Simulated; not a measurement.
# K4O6Pb4, r2SCAN: a self-consistent calculation at fixed positions

Program: an electronic-structure code (development build), plane waves with its own PAW datasets. The cell is a slab in vacuum. It was generated, and needn't be a real material.

## Input

Lengths are in Å, energies in eV and positions fractional. Keys for the starting density, mixing and convergence are left out.

```yaml
crystal:
  lattice:
    - [7.409007, 0.0, 0.0]
    - [-2.430349, -6.749468, 0.0]
    - [0.0, 0.0, 14.844562]
  atoms:
    - { symbol: K, position: [0.331185, 0.701649, 0.27238] }
    - { symbol: K, position: [0.589333, 0.468219, 0.037041] }
    - { symbol: K, position: [0.821193, 0.165281, 0.254112] }
    - { symbol: K, position: [0.998517, 0.946011, 0.054722] }
    - { symbol: O, position: [0.714769, 0.805917, 0.367186] }
    - { symbol: O, position: [0.173862, 0.348031, 0.340853] }
    - { symbol: O, position: [0.789524, 0.217022, 0.07368] }
    - { symbol: O, position: [0.105107, 0.925524, 0.238752] }
    - { symbol: O, position: [0.481589, 0.119488, 0.357132] }
    - { symbol: O, position: [0.623884, 0.761986, 0.160757] }
    - { symbol: Pb, position: [0.062439, 0.435789, 0.064006] }
    - { symbol: Pb, position: [0.301672, 0.224455, 0.249459] }
    - { symbol: Pb, position: [0.810192, 0.66658, 0.264233] }
    - { symbol: Pb, position: [0.536125, 0.958169, 0.054414] }
kpoints:
  mp_grid: { grid: [3, 3, 1], shift: [0.5, 0.0, 0.0] }
magnetization:
  spin_polarized: false
scf:
  occupations: { method: gaussian, width: 0.1278 }
  lower_state_search: "off"
hamiltonian:
  pseudopotentials: { kind: paw }
  xc: r2scan
basis:
  ecutwfc: 500
```

## Result

- Free energy: -57257.0271 eV per cell, -4089.7876 eV per atom (its zero depends on the PAW datasets)
- Energy extrapolated to zero smearing: -57256.9655 eV per cell
- Valence electrons: 128
- k-points at the start of the run: 5
- Spin: not polarised

Electrons near each atom are the smooth valence density's integral over a sphere (radii in Å: K 1.40, O 0.95, Pb 1.40). The spheres may overlap, only waves up to 11 Å⁻¹ are summed, and the values aren't ionic charges.

| Atom | Electrons |
|---|---|
| K 1 | 7.87 |
| K 2 | 7.84 |
| K 3 | 7.85 |
| K 4 | 7.85 |
| O 5 | 5.44 |
| O 6 | 5.52 |
| O 7 | 5.66 |
| O 8 | 5.57 |
| O 9 | 5.33 |
| O 10 | 5.54 |
| Pb 11 | 12.02 |
| Pb 12 | 12.11 |
| Pb 13 | 12.00 |
| Pb 14 | 11.96 |

Long-wave Fourier components of the smooth valence density, as its integral over the cell times exp(-iG·r), in electrons:

| h k l | d, Å | Re | Im |
|---|---|---|---|
| 0 0 1 | 14.845 | 36.6 | -87.1 |
| 0 0 2 | 7.422 | -17.7 | -14.6 |
| 1 0 0 | 6.971 | -1.73 | 8.16 |
| 0 1 0 | 6.750 | 7.55 | -1.82 |
| 1 0 1 | 6.310 | 4.40 | 8.08 |
| 1 0 -1 | 6.310 | 0.85 | 8.47 |
| 0 1 1 | 6.144 | 1.21 | -8.54 |
| 0 1 -1 | 6.144 | -0.46 | 3.27 |
| 1 -1 0 | 5.962 | 6.95 | 9.00 |
| 1 -1 1 | 5.533 | -6.69 | -3.98 |
| 1 -1 -1 | 5.533 | -12.7 | 18.4 |
| 1 0 2 | 5.081 | 3.95 | 4.06 |
| 1 0 -2 | 5.081 | -9.76 | 13.8 |
| 0 1 2 | 4.994 | -1.99 | -6.00 |

This state isn't known to be the ground state.
